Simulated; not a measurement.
# Mg8F15, PBE: a self-consistent calculation at fixed positions

Program: an electronic-structure code (development build), plane waves with its own PAW datasets. The cell is a crystal's, with a point defect. It was generated, and needn't be a real material.

## Input

Lengths are in Å, energies in eV and positions fractional. Keys for the starting density, mixing and convergence are left out.

```yaml
crystal:
  lattice:
    - [4.64618109, 4.64618109, 0.0]
    - [-4.64618109, 4.64618109, 0.0]
    - [0.0, 0.0, 6.13295903]
  atoms:
    - { symbol: Mg, position: [0.0, 0.0, 0.0], spin: 0.3333 }
    - { symbol: Mg, position: [0.0, 0.0, 0.5], spin: 0.3333 }
    - { symbol: Mg, position: [0.5, 0.5, 0.0] }
    - { symbol: Mg, position: [0.5, 0.5, 0.5] }
    - { symbol: Mg, position: [0.5, 0.0, 0.25] }
    - { symbol: Mg, position: [0.5, 0.0, 0.75] }
    - { symbol: Mg, position: [0.0, 0.5, 0.25] }
    - { symbol: Mg, position: [0.0, 0.5, 0.75], spin: 0.3333 }
    - { symbol: F, position: [0.304, 0.0, 0.0] }
    - { symbol: F, position: [0.304, 0.0, 0.5] }
    - { symbol: F, position: [0.804, 0.5, 0.0] }
    - { symbol: F, position: [0.804, 0.5, 0.5] }
    - { symbol: F, position: [0.696, 0.0, 0.0] }
    - { symbol: F, position: [0.696, 0.0, 0.5] }
    - { symbol: F, position: [0.196, 0.5, 0.0] }
    - { symbol: F, position: [0.196, 0.5, 0.5] }
    - { symbol: F, position: [0.5, 0.696, 0.25] }
    - { symbol: F, position: [0.5, 0.696, 0.75] }
    - { symbol: F, position: [0.0, 0.196, 0.25] }
    - { symbol: F, position: [0.0, 0.196, 0.75] }
    - { symbol: F, position: [0.5, 0.304, 0.25] }
    - { symbol: F, position: [0.5, 0.304, 0.75] }
    - { symbol: F, position: [0.0, 0.804, 0.25] }
kpoints:
  mp_grid: { grid: [3, 3, 3], shift: [0.5, 0.5, 0.0] }
magnetization:
  spin_polarized: true
scf:
  occupations: { method: gaussian, width: 0.0134 }
hamiltonian:
  pseudopotentials: { kind: paw }
  xc: pbe
basis:
  ecutwfc: 420
```

## Result

- Free energy: -27552.0094 eV per cell, -1197.9135 eV per atom (its zero depends on the PAW datasets)
- Energy extrapolated to zero smearing: -27552.0094 eV per cell
- Valence electrons: 185
- k-points at the start of the run: 8
- Spin: collinear
- Total spin moment of the cell: about -1.0 μB

Electrons near each atom are the smooth valence density's integral over a sphere (radii in Å: Mg 1.40, F 0.96). The spheres may overlap, only waves up to 11 Å⁻¹ are summed, and the values aren't ionic charges. The spin moments are the program's own, from other spheres that don't overlap.

| Atom | Electrons | Spin moment, μB |
|---|---|---|
| Mg 1 | 9.63 | -0.02 |
| Mg 2 | 9.63 | -0.02 |
| Mg 3 | 9.81 | 0.00 |
| Mg 4 | 9.81 | 0.00 |
| Mg 5 | 9.81 | 0.00 |
| Mg 6 | 9.81 | 0.00 |
| Mg 7 | 9.81 | 0.00 |
| Mg 8 | 9.62 | -0.02 |
| F 9 | 6.77 | -0.01 |
| F 10 | 6.77 | -0.01 |
| F 11 | 6.77 | -0.01 |
| F 12 | 6.77 | -0.01 |
| F 13 | 6.77 | -0.01 |
| F 14 | 6.77 | -0.01 |
| F 15 | 6.77 | -0.01 |
| F 16 | 6.77 | -0.01 |
| F 17 | 6.78 | 0.00 |
| F 18 | 6.78 | -0.01 |
| F 19 | 6.78 | 0.00 |
| F 20 | 6.77 | -0.02 |
| F 21 | 6.78 | 0.00 |
| F 22 | 6.78 | 0.00 |
| F 23 | 6.78 | -0.01 |

Long-wave Fourier components of the smooth valence density, as its integral over the cell times exp(-iG·r), in electrons:

| h k l | d, Å | Re | Im |
|---|---|---|---|
| 0 1 0 | 6.571 | -2.21 | -6.24 |
| 1 0 0 | 6.571 | -6.65 | 0.00 |
| 0 0 1 | 6.133 | 0.00 | -6.60 |
| 1 1 0 | 4.646 | -2.09 | -5.94 |
| 1 -1 0 | 4.646 | -2.09 | 5.94 |
| 0 1 1 | 4.483 | 5.90 | -2.08 |
| 0 1 -1 | 4.483 | -5.90 | 2.08 |
| 1 0 1 | 4.483 | 0.00 | -6.28 |
| 1 0 -1 | 4.483 | 0.00 | 6.28 |
| 1 1 1 | 3.703 | 5.60 | -1.97 |
| 1 1 -1 | 3.703 | -5.60 | 1.97 |
| 1 -1 1 | 3.703 | -5.60 | -1.97 |
| 1 -1 -1 | 3.703 | 5.60 | 1.97 |
| 0 2 0 | 3.285 | 73.1 | -3.56 |

This state isn't known to be the ground state.
